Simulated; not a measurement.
# TiN2C2S2, a composed functional: a self-consistent calculation at fixed positions

Program: an electronic-structure code (development build), plane waves with its own PAW datasets. The cell is a known structure type with other elements put in, then strained and with its atoms displaced. It was generated, and needn't be a real material.

## Input

Lengths are in Å, energies in eV and positions fractional. Keys for the starting density, mixing and convergence are left out.

```yaml
crystal:
  lattice:
    - [0.012356, 3.645767, -0.084608]
    - [5.248218, -1.805639, 0.123997]
    - [1.505414, 0.135901, -6.080337]
  atoms:
    - { symbol: Ti, position: [0.986147, 0.997745, 0.008299] }
    - { symbol: "N", position: [0.859729, 0.719447, 0.822213] }
    - { symbol: "N", position: [0.141469, 0.293174, 0.170828] }
    - { symbol: C, position: [0.749895, 0.513983, 0.772497] }
    - { symbol: C, position: [0.24778, 0.493525, 0.23189] }
    - { symbol: S, position: [0.640413, 0.264696, 0.718129] }
    - { symbol: S, position: [0.346932, 0.747589, 0.266148] }
kpoints:
  mp_grid: { grid: [5, 4, 3], shift: [0.0, 0.0, 0.5] }
magnetization:
  spin_polarized: false
scf:
  occupations: { method: fermi_dirac }
  lower_state_search: "off"
hamiltonian:
  pseudopotentials: { kind: paw }
  xc:
    exchange: { pbe: { weight: 1.0, kappa: 0.547, mu: 0.1644 } }
    correlation: lda
basis:
  ecutwfc: 420
```

## Result

- Free energy: -5591.6129 eV per cell, -798.8018 eV per atom (its zero depends on the PAW datasets)
- Energy extrapolated to zero smearing: -5591.5461 eV per cell
- Valence electrons: 42
- k-points at the start of the run: 31
- Spin: not polarised

Electrons near each atom are the smooth valence density's integral over a sphere (radii in Å: Ti 1.40, N 1.02, C 1.06, S 1.32). The spheres may overlap, only waves up to 11 Å⁻¹ are summed, and the values aren't ionic charges.

| Atom | Electrons |
|---|---|
| Ti 1 | 10.96 |
| N 2 | 5.36 |
| N 3 | 5.34 |
| C 4 | 5.21 |
| C 5 | 5.24 |
| S 6 | 6.17 |
| S 7 | 6.29 |

Long-wave Fourier components of the smooth valence density, as its integral over the cell times exp(-iG·r), in electrons:

| h k l | d, Å | Re | Im |
|---|---|---|---|
| 0 0 1 | 6.098 | 13.9 | -0.53 |
| 0 1 0 | 5.120 | 0.85 | 0.39 |
| 0 1 1 | 4.445 | 7.92 | -0.07 |
| 0 1 -1 | 3.547 | 7.17 | 0.77 |
| 1 -1 0 | 3.437 | 8.02 | 0.39 |
| 1 0 0 | 3.428 | 8.94 | 0.52 |
| 1 0 1 | 3.151 | -3.93 | -0.11 |
| 0 0 2 | 3.049 | -6.20 | -1.34 |
| 1 -1 -1 | 3.038 | -3.03 | 0.58 |
| 1 -1 1 | 2.952 | 22.0 | 1.10 |
| 0 1 2 | 2.925 | 5.71 | -0.95 |
| 1 0 -1 | 2.849 | 21.7 | 0.85 |
| 0 2 1 | 2.577 | 7.34 | -0.22 |
| 0 2 0 | 2.560 | 0.90 | 0.74 |

This state isn't known to be the ground state.
